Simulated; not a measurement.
# IAs4O6Ga, PBEsol with spin-orbit coupling: a self-consistent calculation at fixed positions

Program: an electronic-structure code (development build), plane waves with its own PAW datasets. The cell is a known structure type with other elements put in, at an estimated volume. It was generated, and needn't be a real material.

## Input

Lengths are in Å, energies in eV and positions fractional. Keys for the starting density, mixing and convergence are left out.

```yaml
crystal:
  lattice:
    - [2.540452, 4.400189, 0.0]
    - [-2.540452, 4.400189, 0.0]
    - [0.0, 0.0, 8.828433]
  atoms:
    - { symbol: I, position: [0.0, 0.0, 0.0] }
    - { symbol: As, position: [0.3333, 0.3334, 0.215] }
    - { symbol: As, position: [0.6666, 0.6667, 0.215] }
    - { symbol: As, position: [0.3333, 0.3334, 0.785] }
    - { symbol: As, position: [0.6667, 0.6667, 0.785] }
    - { symbol: O, position: [0.5, 0.5, 0.323] }
    - { symbol: O, position: [0.5, 0.0, 0.323] }
    - { symbol: O, position: [0.0, 0.5, 0.323] }
    - { symbol: O, position: [0.0, 0.5, 0.677] }
    - { symbol: O, position: [0.5, 0.0, 0.677] }
    - { symbol: O, position: [0.5, 0.5, 0.677] }
    - { symbol: Ga, position: [0.0, 0.0, 0.5] }
kpoints:
  mp_grid: { grid: [4, 4, 2], shift: [0.0, 0.0, 0.5] }
magnetization:
  noncollinear: true
  spin_orbit: true
scf:
  occupations: { method: cold, width: 0.1955 }
hamiltonian:
  pseudopotentials: { kind: paw_fr }
  xc: pbesol
basis:
  ecutwfc: 420
```

## Result

- Free energy: -33792.4840 eV per cell, -2816.0403 eV per atom (its zero depends on the PAW datasets)
- Energy extrapolated to zero smearing: -33792.4840 eV per cell
- Valence electrons: 126
- k-points at the start of the run: 10
- Spin: spinor wavefunctions, with every site's spin moment under 0.01 μB

Electrons near each atom are the smooth valence density's integral over a sphere (radii in Å: I 1.40, As 1.40, O 0.95, Ga 1.40). The spheres may overlap, only waves up to 11 Å⁻¹ are summed, and the values aren't ionic charges.

| Atom | Electrons |
|---|---|
| I 1 | 15.08 |
| As 2 | 15.57 |
| As 3 | 15.57 |
| As 4 | 15.57 |
| As 5 | 15.57 |
| O 6 | 5.85 |
| O 7 | 5.85 |
| O 8 | 5.85 |
| O 9 | 5.85 |
| O 10 | 5.85 |
| O 11 | 5.85 |
| Ga 12 | 11.40 |

Long-wave Fourier components of the smooth valence density, as its integral over the cell times exp(-iG·r), in electrons:

| h k l | d, Å | Re | Im |
|---|---|---|---|
| 0 0 1 | 8.828 | 0.54 | 0.00 |
| 0 0 2 | 4.414 | -38.3 | 0.00 |
| 0 1 0 | 4.400 | -10.8 | 0.01 |
| 1 0 0 | 4.400 | -10.8 | 0.00 |
| 1 1 0 | 4.400 | -10.8 | 0.00 |
| 0 1 1 | 3.938 | 1.50 | 0.00 |
| 0 1 -1 | 3.938 | 1.50 | 0.00 |
| 1 0 1 | 3.938 | 1.50 | 0.01 |
| 1 0 -1 | 3.938 | 1.51 | -0.01 |
| 1 1 1 | 3.938 | 1.50 | -0.01 |
| 1 1 -1 | 3.938 | 1.51 | 0.01 |
| 0 1 2 | 3.116 | 43.3 | -0.01 |
| 0 1 -2 | 3.116 | 43.3 | -0.01 |
| 1 0 2 | 3.116 | 43.3 | 0.01 |

This state isn't known to be the ground state.
